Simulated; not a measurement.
# SrCoO3, r2SCAN: a self-consistent calculation at fixed positions

Program: an electronic-structure code (development build), plane waves with its own PAW datasets. The cell matches entry 1551939 of the Crystallography Open Database, at 0.966 times its volume per atom.

## Input

Lengths are in Å, energies in eV and positions fractional. Keys for the starting density, mixing and convergence are left out.

```yaml
crystal:
  lattice:
    - [3.78479055, 0.0, 0.0]
    - [0.0, 3.78479055, 0.0]
    - [0.0, 0.0, 3.78479055]
  atoms:
    - { symbol: Sr, position: [0.0, 0.0, 0.0] }
    - { symbol: Co, position: [0.5, 0.5, 0.5] }
    - { symbol: O, position: [0.5, 0.5, 0.0] }
    - { symbol: O, position: [0.0, 0.5, 0.5] }
    - { symbol: O, position: [0.5, 0.0, 0.5] }
kpoints:
  mp_grid: { grid: [5, 5, 5], shift: [0.0, 0.0, 0.0] }
magnetization:
  spin_polarized: false
scf:
  occupations: { method: methfessel_paxton, width: 0.0196 }
  lower_state_search: "off"
hamiltonian:
  pseudopotentials: { kind: paw }
  xc: r2scan
basis:
  ecutwfc: 500
```

## Result

- Free energy: -10393.6707 eV per cell, -2078.7341 eV per atom (its zero depends on the PAW datasets)
- Energy extrapolated to zero smearing: -10393.6705 eV per cell
- Valence electrons: 45
- k-points at the start of the run: 10
- Spin: not polarised

Electrons near each atom are the smooth valence density's integral over a sphere (radii in Å: Sr 1.40, Co 1.39, O 0.95). The spheres may overlap, only waves up to 11 Å⁻¹ are summed, and the values aren't ionic charges.

| Atom | Electrons |
|---|---|
| Sr 1 | 8.10 |
| Co 2 | 17.87 |
| O 3 | 5.69 |
| O 4 | 5.69 |
| O 5 | 5.69 |

Long-wave Fourier components of the smooth valence density, as its integral over the cell times exp(-iG·r), in electrons:

| h k l | d, Å | Re | Im |
|---|---|---|---|
| 0 0 1 | 3.785 | -12.7 | 0.00 |
| 0 1 0 | 3.785 | -12.7 | 0.00 |
| 1 0 0 | 3.785 | -12.7 | 0.00 |
| 0 1 1 | 2.676 | 11.5 | 0.00 |
| 0 1 -1 | 2.676 | 11.5 | 0.00 |
| 1 0 1 | 2.676 | 11.5 | 0.00 |
| 1 0 -1 | 2.676 | 11.5 | 0.00 |
| 1 1 0 | 2.676 | 11.5 | 0.00 |
| 1 -1 0 | 2.676 | 11.5 | 0.00 |
| 1 1 1 | 2.185 | 2.79 | 0.00 |
| 1 1 -1 | 2.185 | 2.79 | 0.00 |
| 1 -1 1 | 2.185 | 2.79 | 0.00 |
| 1 -1 -1 | 2.185 | 2.79 | 0.00 |
| 0 0 2 | 1.892 | 19.3 | 0.00 |

This state isn't known to be the ground state.
